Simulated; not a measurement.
# Cr6Zr10, PBE: a self-consistent calculation at fixed positions

Program: an electronic-structure code (development build), plane waves with its own PAW datasets. The system is an isolated atom, molecule or cluster in a periodic box.

## Input

Lengths are in Å, energies in eV and positions fractional. Keys for the starting density, mixing and convergence are left out.

```yaml
crystal:
  lattice:
    - [15.50419, 0.0, 0.0]
    - [0.0, 14.935455, 0.0]
    - [0.0, 0.0, 15.285355]
  atoms:
    - { symbol: Cr, position: [0.560060734, 0.539397919, 0.565771378], spin: 3 }
    - { symbol: Cr, position: [0.658707076, 0.673504646, 0.606585438], spin: 3 }
    - { symbol: Cr, position: [0.413350029, 0.564931606, 0.476775258], spin: 3 }
    - { symbol: Cr, position: [0.569786648, 0.58571066, 0.716500537], spin: 3 }
    - { symbol: Zr, position: [0.720501997, 0.495427116, 0.649634424] }
    - { symbol: Zr, position: [0.720495275, 0.552007918, 0.460223614] }
    - { symbol: Zr, position: [0.560391077, 0.690603744, 0.428726739] }
    - { symbol: Zr, position: [0.464275655, 0.709858852, 0.611739288] }
    - { symbol: Zr, position: [0.548020273, 0.395056097, 0.690182701] }
    - { symbol: Zr, position: [0.389703081, 0.528812528, 0.673432571] }
    - { symbol: Cr, position: [0.454903023, 0.409493029, 0.517161738], spin: 3 }
    - { symbol: Cr, position: [0.548821228, 0.486956726, 0.398325574], spin: 3 }
    - { symbol: Zr, position: [0.698709135, 0.395140248, 0.326350824] }
    - { symbol: Zr, position: [0.531136498, 0.290141148, 0.372125549] }
    - { symbol: Zr, position: [0.442742888, 0.606458623, 0.283499463] }
    - { symbol: Zr, position: [0.279498003, 0.435855657, 0.521178014] }
kpoints:
  mp_grid: { grid: [1, 1, 1], shift: [0.0, 0.0, 0.0] }
magnetization:
  spin_polarized: true
scf:
  occupations: { method: methfessel_paxton, width: 0.1266 }
hamiltonian:
  pseudopotentials: { kind: paw }
  xc: pbe
basis:
  ecutwfc: 420
```

## Result

- Free energy: -62067.6164 eV per cell, -3879.2260 eV per atom (its zero depends on the PAW datasets)
- Energy extrapolated to zero smearing: -62067.6236 eV per cell
- Valence electrons: 204
- k-points at the start of the run: 1
- Spin: collinear

Electrons near each atom are the smooth valence density's integral over a sphere (radii in Å: Cr 1.40, Zr 1.40). The spheres may overlap, only waves up to 11 Å⁻¹ are summed, and the values aren't ionic charges. The spin moments are the program's own, from other spheres that don't overlap.

| Atom | Electrons | Spin moment, μB |
|---|---|---|
| Cr 1 | 13.44 | -1.43 |
| Cr 2 | 13.05 | 3.04 |
| Cr 3 | 13.14 | 2.47 |
| Cr 4 | 13.20 | 2.33 |
| Zr 5 | 9.98 | -0.43 |
| Zr 6 | 9.93 | -0.29 |
| Zr 7 | 9.88 | -0.16 |
| Zr 8 | 9.93 | -0.63 |
| Zr 9 | 9.93 | -0.27 |
| Zr 10 | 9.89 | -0.01 |
| Cr 11 | 13.19 | -2.34 |
| Cr 12 | 13.13 | 2.55 |
| Zr 13 | 9.90 | -0.85 |
| Zr 14 | 9.85 | -1.06 |
| Zr 15 | 9.87 | 1.16 |
| Zr 16 | 9.90 | 0.80 |

Long-wave Fourier components of the smooth valence density, as its integral over the cell times exp(-iG·r), in electrons:

| h k l | d, Å | Re | Im |
|---|---|---|---|
| 1 0 0 | 15.504 | -146 | 34.1 |
| 0 0 1 | 15.285 | -139 | 20.4 |
| 0 1 0 | 14.935 | -152 | 24.4 |
| 1 0 1 | 10.885 | 93.4 | -32.8 |
| 1 0 -1 | 10.885 | 101 | -5.02 |
| 1 1 0 | 10.756 | 96.2 | -44.2 |
| 1 -1 0 | 10.756 | 112 | -2.03 |
| 0 1 1 | 10.682 | 85.2 | -36.1 |
| 0 1 -1 | 10.682 | 121 | 2.35 |
| 1 1 1 | 8.797 | -43.2 | 25.6 |
| 1 1 -1 | 8.797 | -72.6 | 24.9 |
| 1 -1 1 | 8.797 | -87.9 | 24.8 |
| 1 -1 -1 | 8.797 | -72.2 | -28.3 |
| 2 0 0 | 7.752 | 48.0 | -25.8 |

A later search on this cell and these settings reached a state 4.2 meV per atom lower, so the state above isn't the ground state.
